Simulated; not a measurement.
# CeKS2, PBE with spin-orbit coupling: a self-consistent calculation at fixed positions

Program: an electronic-structure code (development build), plane waves with its own PAW datasets. The cell is a known structure type with other elements put in, at an estimated volume. It was generated, and needn't be a real material.

## Input

Lengths are in Å, energies in eV and positions fractional. Keys for the starting density, mixing and convergence are left out.

```yaml
crystal:
  lattice:
    - [4.050856, 0.0, 0.0]
    - [-2.025428, 3.50815, 0.0]
    - [-2.025428, 1.169383, 7.478368]
  atoms:
    - { symbol: Ce, position: [0.5, 0.5, 0.5], spin: 1, spin_axis: [-0.89276, -0.44799, -0.04777] }
    - { symbol: K, position: [0.0, 0.0, 0.0] }
    - { symbol: S, position: [0.23369, 0.76631, 0.70107] }
    - { symbol: S, position: [0.76631, 0.23369, 0.29893] }
kpoints:
  mp_grid: { grid: [5, 5, 3], shift: [0.5, 0.5, 0.0] }
magnetization:
  noncollinear: true
  spin_orbit: true
scf:
  occupations: { method: fermi_dirac, width: 0.0141 }
hamiltonian:
  pseudopotentials: { kind: paw_fr }
  xc: pbe
basis:
  ecutwfc: 420
```

## Result

- Free energy: -9930.5746 eV per cell, -2482.6437 eV per atom (its zero depends on the PAW datasets)
- Energy extrapolated to zero smearing: -9930.5742 eV per cell
- Valence electrons: 33
- k-points at the start of the run: 38
- Spin: spinor wavefunctions
- Total spin moment of the cell: about (-0.5, -0.3, -0.4) μB

Electrons near each atom are the smooth valence density's integral over a sphere (radii in Å: Ce 1.40, K 1.40, S 1.32). The spheres may overlap, only waves up to 11 Å⁻¹ are summed, and the values aren't ionic charges. The spin moments are the program's own, under a smooth weight round each atom that overlaps its neighbours', so an atom can show some of a neighbour's spin and they needn't add up to the total.

| Atom | Electrons | Spin moment (x, y, z), μB |
|---|---|---|
| Ce 1 | 9.39 | -0.40, -0.23, -0.32 |
| K 2 | 7.85 | 0.00, 0.00, 0.00 |
| S 3 | 5.42 | 0.00, 0.00, 0.00 |
| S 4 | 5.42 | 0.00, 0.00, 0.00 |

Long-wave Fourier components of the smooth valence density, as its integral over the cell times exp(-iG·r), in electrons:

| h k l | d, Å | Re | Im |
|---|---|---|---|
| 0 0 1 | 7.478 | -5.36 | 0.00 |
| 0 0 2 | 3.739 | 6.19 | 0.00 |
| 0 1 0 | 3.466 | 0.72 | 0.00 |
| 1 0 0 | 3.466 | 0.72 | 0.00 |
| 1 -1 -1 | 3.466 | 0.72 | 0.00 |
| 0 1 1 | 3.348 | 4.72 | 0.00 |
| 1 0 -1 | 3.348 | 4.72 | 0.00 |
| 1 -1 0 | 3.348 | 4.72 | 0.00 |
| 0 1 -1 | 2.974 | 14.5 | 0.00 |
| 1 0 1 | 2.974 | 14.5 | 0.00 |
| 1 -1 -2 | 2.974 | 14.5 | 0.00 |
| 0 1 2 | 2.764 | 2.93 | 0.00 |
| 1 0 -2 | 2.764 | 2.93 | 0.00 |
| 1 -1 1 | 2.764 | 2.93 | 0.00 |

This state isn't known to be the ground state. An open f shell has many self-consistent states, and a run often ends in a higher one.
